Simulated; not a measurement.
# Sr2F2Zn2Sb2, Hartree-Fock: a self-consistent calculation at fixed positions

Program: an electronic-structure code (development build), plane waves with its own PAW datasets. The cell is a known structure type with other elements put in, at an estimated volume. It was generated, and needn't be a real material.

## Input

Lengths are in Å, energies in eV and positions fractional. Keys for the starting density, mixing and convergence are left out.

```yaml
crystal:
  lattice:
    - [4.299193, 0.0, 0.0]
    - [0.0, 4.299193, 0.0]
    - [0.0, 0.0, 9.472309]
  atoms:
    - { symbol: Sr, position: [0.75, 0.75, 0.35079] }
    - { symbol: Sr, position: [0.25, 0.25, 0.64921] }
    - { symbol: F, position: [0.25, 0.75, 0.5] }
    - { symbol: F, position: [0.75, 0.25, 0.5] }
    - { symbol: Zn, position: [0.25, 0.75, 0.0] }
    - { symbol: Zn, position: [0.75, 0.25, 0.0] }
    - { symbol: Sb, position: [0.25, 0.25, 0.16604] }
    - { symbol: Sb, position: [0.75, 0.75, 0.83396] }
kpoints:
  mp_grid: { grid: [3, 3, 1], shift: [0, 0, 0] }
magnetization:
  spin_polarized: false
scf:
  occupations: { method: fermi_dirac }
hamiltonian:
  pseudopotentials: { kind: paw }
  xc: hf
basis:
  ecutwfc: 420
```

## Result

The hybrid ran on the mesh above. Its free energy and density were then corrected to a 4×4×2 mesh, by adding the change that a PBE run showed between the two meshes.

- Free energy: -28023.3301 eV per cell, -3502.9163 eV per atom (its zero depends on the PAW datasets)
- Valence electrons: 88
- k-points at the start of the run: 3
- Spin: not polarised

Electrons near each atom are the smooth valence density's integral over a sphere (radii in Å: Sr 1.40, F 0.96, Zn 1.40, Sb 1.40). The spheres may overlap, only waves up to 11 Å⁻¹ are summed, and the values aren't ionic charges.

| Atom | Electrons |
|---|---|
| Sr 1 | 7.90 |
| Sr 2 | 7.90 |
| F 3 | 6.84 |
| F 4 | 6.84 |
| Zn 5 | 11.23 |
| Zn 6 | 11.23 |
| Sb 7 | 13.44 |
| Sb 8 | 13.44 |

Long-wave Fourier components of the smooth valence density, as its integral over the cell times exp(-iG·r), in electrons:

| h k l | d, Å | Re | Im |
|---|---|---|---|
| 0 0 1 | 9.472 | 12.7 | 0.00 |
| 0 0 2 | 4.736 | 17.3 | 0.00 |
| 0 1 1 | 3.915 | -9.28 | 0.00 |
| 0 1 -1 | 3.915 | 9.28 | 0.00 |
| 1 0 1 | 3.915 | -9.28 | 0.00 |
| 1 0 -1 | 3.915 | 9.28 | 0.00 |
| 0 1 2 | 3.183 | -25.7 | 0.00 |
| 0 1 -2 | 3.183 | 25.7 | 0.00 |
| 1 0 2 | 3.183 | -25.7 | 0.00 |
| 1 0 -2 | 3.183 | 25.7 | 0.00 |
| 0 0 3 | 3.157 | -3.58 | 0.00 |
| 1 1 0 | 3.040 | 0.98 | 0.00 |
| 1 -1 0 | 3.040 | -0.98 | 0.00 |
| 1 1 1 | 2.895 | 2.11 | 0.00 |

This state isn't known to be the ground state.
